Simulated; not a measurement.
# P2K4Bi, r2SCAN: a self-consistent calculation at fixed positions

Program: an electronic-structure code (development build), plane waves with its own PAW datasets. The cell is a crystal's, with a point defect. It was generated, and needn't be a real material.

## Input

Lengths are in Å, energies in eV and positions fractional. Keys for the starting density, mixing and convergence are left out.

```yaml
crystal:
  lattice:
    - [5.847227, 0.008821, 0.024321]
    - [-2.915974, 5.101772, -0.014186]
    - [0.031368, -3.407625, 8.816022]
  atoms:
    - { symbol: P, position: [0.089418, 0.171694, 0.234809] }
    - { symbol: P, position: [0.933702, 0.844636, 0.756501] }
    - { symbol: K, position: [0.377501, 0.741329, 0.131383] }
    - { symbol: K, position: [0.618525, 0.243222, 0.864763] }
    - { symbol: K, position: [0.207787, 0.422527, 0.62769] }
    - { symbol: K, position: [0.80338, 0.58861, 0.378479] }
    - { symbol: Bi, position: [0.986941, 0.982632, 0.002739] }
kpoints:
  mp_grid: { grid: [4, 4, 2], shift: [0.5, 0.0, 0.0] }
magnetization:
  spin_polarized: false
scf:
  occupations: { method: fermi_dirac }
  lower_state_search: "off"
hamiltonian:
  pseudopotentials: { kind: paw }
  xc: r2scan
basis:
  ecutwfc: 500
```

## Result

- Free energy: -20096.7548 eV per cell, -2870.9650 eV per atom (its zero depends on the PAW datasets)
- Energy extrapolated to zero smearing: -20096.6643 eV per cell
- Valence electrons: 61
- k-points at the start of the run: 16
- Spin: not polarised

Electrons near each atom are the smooth valence density's integral over a sphere (radii in Å: P 1.39, K 1.40, Bi 1.40). The spheres may overlap, only waves up to 11 Å⁻¹ are summed, and the values aren't ionic charges.

| Atom | Electrons |
|---|---|
| P 1 | 4.94 |
| P 2 | 4.68 |
| K 3 | 7.84 |
| K 4 | 7.84 |
| K 5 | 7.81 |
| K 6 | 7.81 |
| Bi 7 | 13.57 |

Long-wave Fourier components of the smooth valence density, as its integral over the cell times exp(-iG·r), in electrons:

| h k l | d, Å | Re | Im |
|---|---|---|---|
| 0 0 1 | 8.814 | 13.7 | 0.15 |
| 0 1 -1 | 5.014 | 11.3 | 0.53 |
| 1 0 0 | 4.996 | 12.0 | 0.22 |
| 1 -1 0 | 4.970 | 11.4 | -0.11 |
| 0 1 0 | 4.762 | 3.10 | 1.56 |
| 1 -1 1 | 4.744 | 5.12 | -0.29 |
| 1 0 -1 | 4.732 | 3.36 | 1.03 |
| 0 0 2 | 4.407 | 2.89 | -0.76 |
| 0 1 -2 | 4.043 | 1.47 | 1.60 |
| 1 0 1 | 4.042 | 1.04 | 0.29 |
| 1 -1 -1 | 4.007 | 1.61 | 0.74 |
| 1 -1 2 | 3.673 | 26.2 | -1.31 |
| 0 1 1 | 3.672 | 25.1 | 1.03 |
| 1 0 -2 | 3.652 | 25.3 | 1.71 |

This state isn't known to be the ground state.
